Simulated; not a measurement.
# Pd3Nd, r2SCAN: a self-consistent calculation at fixed positions

Program: an electronic-structure code (development build), plane waves with its own PAW datasets. The cell is disordered. It was generated, and needn't be a real material.

## Input

Lengths are in Å, energies in eV and positions fractional. Keys for the starting density, mixing and convergence are left out.

```yaml
crystal:
  lattice:
    - [3.874567, -0.556676, 0.42776]
    - [-0.208878, 4.849821, 0.516328]
    - [0.032101, -0.464544, 3.901354]
  atoms:
    - { symbol: Pd, position: [0.302975, 0.805555, 0.109511] }
    - { symbol: Pd, position: [0.059845, 0.233395, 0.050941] }
    - { symbol: Pd, position: [0.8793, 0.955033, 0.572158] }
    - { symbol: Nd, position: [0.545875, 0.415001, 0.497271] }
kpoints:
  mp_grid: { grid: [5, 4, 5], shift: [0.0, 0.0, 0.0] }
magnetization:
  spin_polarized: false
scf:
  occupations: { method: fermi_dirac }
  lower_state_search: standard
hamiltonian:
  pseudopotentials: { kind: paw }
  xc: r2scan
basis:
  ecutwfc: 500
```

## Result

- Free energy: -28300.6835 eV per cell, -7075.1709 eV per atom (its zero depends on the PAW datasets)
- Energy extrapolated to zero smearing: -28300.4892 eV per cell
- Valence electrons: 68
- k-points at the start of the run: 51
- Spin: not polarised

Electrons near each atom are the smooth valence density's integral over a sphere (radii in Å: Pd 1.40, Nd 1.40). The spheres may overlap, only waves up to 11 Å⁻¹ are summed, and the values aren't ionic charges.

| Atom | Electrons |
|---|---|
| Pd 1 | 17.43 |
| Pd 2 | 17.75 |
| Pd 3 | 17.63 |
| Nd 4 | 11.69 |

Long-wave Fourier components of the smooth valence density, as its integral over the cell times exp(-iG·r), in electrons:

| h k l | d, Å | Re | Im |
|---|---|---|---|
| 0 1 0 | 4.809 | 12.6 | -1.67 |
| 0 0 1 | 3.894 | 2.79 | -7.25 |
| 1 0 0 | 3.845 | 10.1 | -6.18 |
| 1 -1 0 | 3.290 | 9.28 | 11.3 |
| 0 1 1 | 3.042 | 1.59 | 0.00 |
| 0 1 -1 | 3.012 | -2.13 | -4.26 |
| 1 0 1 | 2.938 | -5.79 | -18.5 |
| 1 1 0 | 2.781 | 16.8 | -6.51 |
| 1 -1 1 | 2.656 | -14.9 | 17.6 |
| 1 0 -1 | 2.571 | 15.1 | -21.2 |
| 0 2 0 | 2.405 | -6.32 | 13.3 |
| 1 -1 -1 | 2.391 | -14.4 | -0.94 |
| 1 1 1 | 2.380 | -15.6 | -23.2 |
| 1 -2 0 | 2.216 | -2.70 | 18.2 |

This state isn't known to be the ground state.
